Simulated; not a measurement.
# B2Ru3Bi, a composed functional: a self-consistent calculation at fixed positions

Program: an electronic-structure code (development build), plane waves with its own PAW datasets. The cell is a crystal's, with a point defect. It was generated, and needn't be a real material.

## Input

Lengths are in Å, energies in eV and positions fractional. Keys for the starting density, mixing and convergence are left out.

```yaml
crystal:
  lattice:
    - [5.653074, 0.00098, -0.023799]
    - [-2.825689, 4.874111, -0.030502]
    - [-0.012884, -0.026506, 3.056317]
  atoms:
    - { symbol: B, position: [0.340286, 0.674531, 0.039607] }
    - { symbol: B, position: [0.654804, 0.336425, 0.014658] }
    - { symbol: Ru, position: [0.497737, 0.003809, 0.518071] }
    - { symbol: Ru, position: [0.477878, 0.497944, 0.507382] }
    - { symbol: Ru, position: [0.003932, 0.51125, 0.509598] }
    - { symbol: Bi, position: [0.010338, 0.013121, 0.996119] }
kpoints:
  mp_grid: { grid: [4, 4, 6], shift: [0.0, 0.0, 0.5] }
magnetization:
  spin_polarized: false
scf:
  occupations: { method: methfessel_paxton, width: 0.0231 }
  lower_state_search: "off"
hamiltonian:
  pseudopotentials: { kind: paw }
  xc: { exchange: { rpbe: 0.44, pbe: 0.56 }, correlation: pbe }
basis:
  ecutwfc: 420
```

## Result

- Free energy: -30361.0157 eV per cell, -5060.1693 eV per atom (its zero depends on the PAW datasets)
- Energy extrapolated to zero smearing: -30361.0157 eV per cell
- Valence electrons: 69
- k-points at the start of the run: 48
- Spin: not polarised

Electrons near each atom are the smooth valence density's integral over a sphere (radii in Å: B 1.15, Ru 1.40, Bi 1.40). The spheres may overlap, only waves up to 11 Å⁻¹ are summed, and the values aren't ionic charges.

| Atom | Electrons |
|---|---|
| B 1 | 3.10 |
| B 2 | 2.93 |
| Ru 3 | 15.36 |
| Ru 4 | 15.39 |
| Ru 5 | 15.28 |
| Bi 6 | 12.74 |

Long-wave Fourier components of the smooth valence density, as its integral over the cell times exp(-iG·r), in electrons:

| h k l | d, Å | Re | Im |
|---|---|---|---|
| 1 0 0 | 4.891 | -4.04 | -3.11 |
| 1 -1 0 | 4.890 | -3.83 | 0.66 |
| 0 1 0 | 4.874 | -3.86 | -0.41 |
| 0 0 1 | 3.056 | -18.5 | 1.84 |
| 2 -1 0 | 2.826 | 0.87 | -2.31 |
| 1 1 0 | 2.817 | 0.43 | 1.22 |
| 1 -2 0 | 2.817 | 0.55 | 0.37 |
| 1 0 -1 | 2.610 | 13.8 | 1.53 |
| 0 1 -1 | 2.610 | 13.8 | -1.22 |
| 1 -1 1 | 2.593 | 14.1 | -1.02 |
| 1 -1 -1 | 2.590 | 13.7 | 0.42 |
| 1 0 1 | 2.573 | 13.4 | 0.61 |
| 0 1 1 | 2.569 | 13.9 | -0.39 |
| 2 0 0 | 2.445 | 28.2 | 1.16 |

This state isn't known to be the ground state.
